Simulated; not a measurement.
# MnCl2F2H4, PBE: a self-consistent calculation at fixed positions

Program: an electronic-structure code (development build), plane waves with its own PAW datasets. The cell is a known structure type with other elements put in, at an estimated volume. It was generated, and needn't be a real material.

## Input

Lengths are in Å, energies in eV and positions fractional. Keys for the starting density, mixing and convergence are left out.

```yaml
crystal:
  lattice:
    - [3.813945, 4.529992, 0.0]
    - [3.813945, -4.529992, 0.0]
    - [0.572828, 0.0, -3.75662]
  atoms:
    - { symbol: Mn, position: [0.0, 0.0, 0.0] }
    - { symbol: Cl, position: [0.24089, 0.24089, 0.4415] }
    - { symbol: Cl, position: [0.75911, 0.75911, 0.5585] }
    - { symbol: F, position: [0.24432, 0.75568, 0.0] }
    - { symbol: F, position: [0.75568, 0.24432, 0.0] }
    - { symbol: H, position: [0.408189, 0.786764, 0.889308] }
    - { symbol: H, position: [0.213236, 0.591811, 0.110692] }
    - { symbol: H, position: [0.591811, 0.213236, 0.110692] }
    - { symbol: H, position: [0.786764, 0.408189, 0.889308] }
kpoints:
  mp_grid: { grid: [3, 3, 5], shift: [0.5, 0.5, 0.5] }
magnetization:
  spin_polarized: false
scf:
  occupations: { method: fermi_dirac }
  lower_state_search: "off"
hamiltonian:
  pseudopotentials: { kind: paw }
  xc: pbe
basis:
  ecutwfc: 420
```

## Result

- Free energy: -7731.0573 eV per cell, -859.0064 eV per atom (its zero depends on the PAW datasets)
- Energy extrapolated to zero smearing: -7730.9221 eV per cell
- Valence electrons: 47
- k-points at the start of the run: 16
- Spin: not polarised

Electrons near each atom are the smooth valence density's integral over a sphere (radii in Å: Mn 1.40, Cl 1.28, F 0.96, H 0.66). The spheres may overlap, only waves up to 11 Å⁻¹ are summed, and the values aren't ionic charges.

| Atom | Electrons |
|---|---|
| Mn 1 | 14.12 |
| Cl 2 | 6.15 |
| Cl 3 | 6.15 |
| F 4 | 6.89 |
| F 5 | 6.89 |
| H 6 | 0.91 |
| H 7 | 0.91 |
| H 8 | 0.91 |
| H 9 | 0.91 |

Long-wave Fourier components of the smooth valence density, as its integral over the cell times exp(-iG·r), in electrons:

| h k l | d, Å | Re | Im |
|---|---|---|---|
| 0 1 0 | 5.796 | 13.6 | 0.00 |
| 1 0 0 | 5.796 | 13.6 | 0.00 |
| 1 -1 0 | 4.530 | 8.85 | 0.00 |
| 1 1 0 | 3.770 | 15.1 | 0.00 |
| 0 0 1 | 3.757 | 16.6 | 0.00 |
| 0 1 1 | 3.334 | 7.40 | 0.00 |
| 1 0 1 | 3.334 | 7.40 | 0.00 |
| 0 1 -1 | 2.998 | 12.8 | 0.00 |
| 1 0 -1 | 2.998 | 12.8 | 0.00 |
| 0 2 0 | 2.898 | -7.20 | 0.00 |
| 2 0 0 | 2.898 | -7.20 | 0.00 |
| 1 -1 1 | 2.892 | -7.30 | 0.00 |
| 1 -1 -1 | 2.892 | -7.30 | 0.00 |
| 1 1 1 | 2.888 | 27.9 | 0.00 |

This state isn't known to be the ground state.
